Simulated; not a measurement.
# S6Tl4Sn2, r2SCAN: a self-consistent calculation at fixed positions

Program: an electronic-structure code (development build), plane waves with its own PAW datasets. The cell is strained, with displaced atoms. It was generated, and needn't be a real material.

## Input

Lengths are in Å, energies in eV and positions fractional. Keys for the starting density, mixing and convergence are left out.

```yaml
crystal:
  lattice:
    - [-0.000794, 3.754834, -0.003501]
    - [11.281663, -1.879802, 0.001017]
    - [0.50979, 0.006615, -7.201922]
  atoms:
    - { symbol: S, position: [0.087495, 0.168466, 0.98879] }
    - { symbol: S, position: [0.914547, 0.823116, 0.021013] }
    - { symbol: Tl, position: [0.49639, 0.000697, 0.753514] }
    - { symbol: Tl, position: [0.475888, 0.990255, 0.255383] }
    - { symbol: Tl, position: [0.351455, 0.675697, 0.793973] }
    - { symbol: Tl, position: [0.672948, 0.317573, 0.208102] }
    - { symbol: Sn, position: [0.149824, 0.298965, 0.713541] }
    - { symbol: Sn, position: [0.878629, 0.703999, 0.28925] }
    - { symbol: S, position: [0.075539, 0.179076, 0.479998] }
    - { symbol: S, position: [0.910419, 0.820556, 0.522498] }
    - { symbol: S, position: [0.726548, 0.437293, 0.719534] }
    - { symbol: S, position: [0.302491, 0.575414, 0.287896] }
kpoints:
  mp_grid: { grid: [5, 2, 3], shift: [0.5, 0.0, 0.5] }
magnetization:
  spin_polarized: false
scf:
  occupations: { method: fermi_dirac, width: 0.0289 }
  lower_state_search: "off"
hamiltonian:
  pseudopotentials: { kind: paw }
  xc: r2scan
basis:
  ecutwfc: 500
```

## Result

- Free energy: -63351.7735 eV per cell, -5279.3145 eV per atom (its zero depends on the PAW datasets)
- Energy extrapolated to zero smearing: -63351.7735 eV per cell
- Valence electrons: 116
- k-points at the start of the run: 16
- Spin: not polarised

Electrons near each atom are the smooth valence density's integral over a sphere (radii in Å: S 1.32, Tl 1.40, Sn 1.40). The spheres may overlap, only waves up to 11 Å⁻¹ are summed, and the values aren't ionic charges.

| Atom | Electrons |
|---|---|
| S 1 | 5.33 |
| S 2 | 5.41 |
| Tl 3 | 11.17 |
| Tl 4 | 11.18 |
| Tl 5 | 11.18 |
| Tl 6 | 11.19 |
| Sn 7 | 12.48 |
| Sn 8 | 12.66 |
| S 9 | 5.42 |
| S 10 | 5.46 |
| S 11 | 5.34 |
| S 12 | 5.42 |

Long-wave Fourier components of the smooth valence density, as the integral over the cell of the density times exp(-iG·r), in electrons:

| h k l | d, Å | Re | Im |
|---|---|---|---|
| 0 1 0 | 11.253 | 6.06 | 1.10 |
| 0 0 1 | 7.202 | -2.06 | -0.19 |
| 0 1 1 | 6.271 | 8.91 | -1.11 |
| 0 1 -1 | 5.880 | -6.18 | 0.60 |
| 0 2 0 | 5.627 | -16.7 | 0.20 |
| 0 2 1 | 4.594 | -2.11 | 1.30 |
| 0 2 -1 | 4.289 | 2.39 | -1.76 |
| 0 3 0 | 3.751 | 31.8 | 1.66 |
| 1 -1 0 | 3.704 | -5.22 | -0.78 |
| 1 0 0 | 3.703 | -2.61 | -1.50 |
| 0 0 2 | 3.601 | -39.2 | 1.13 |
| 0 1 2 | 3.502 | -7.73 | -0.07 |
| 0 3 1 | 3.428 | 1.27 | -0.25 |
| 0 1 -2 | 3.361 | 18.9 | -0.53 |

This state isn't known to be the ground state.
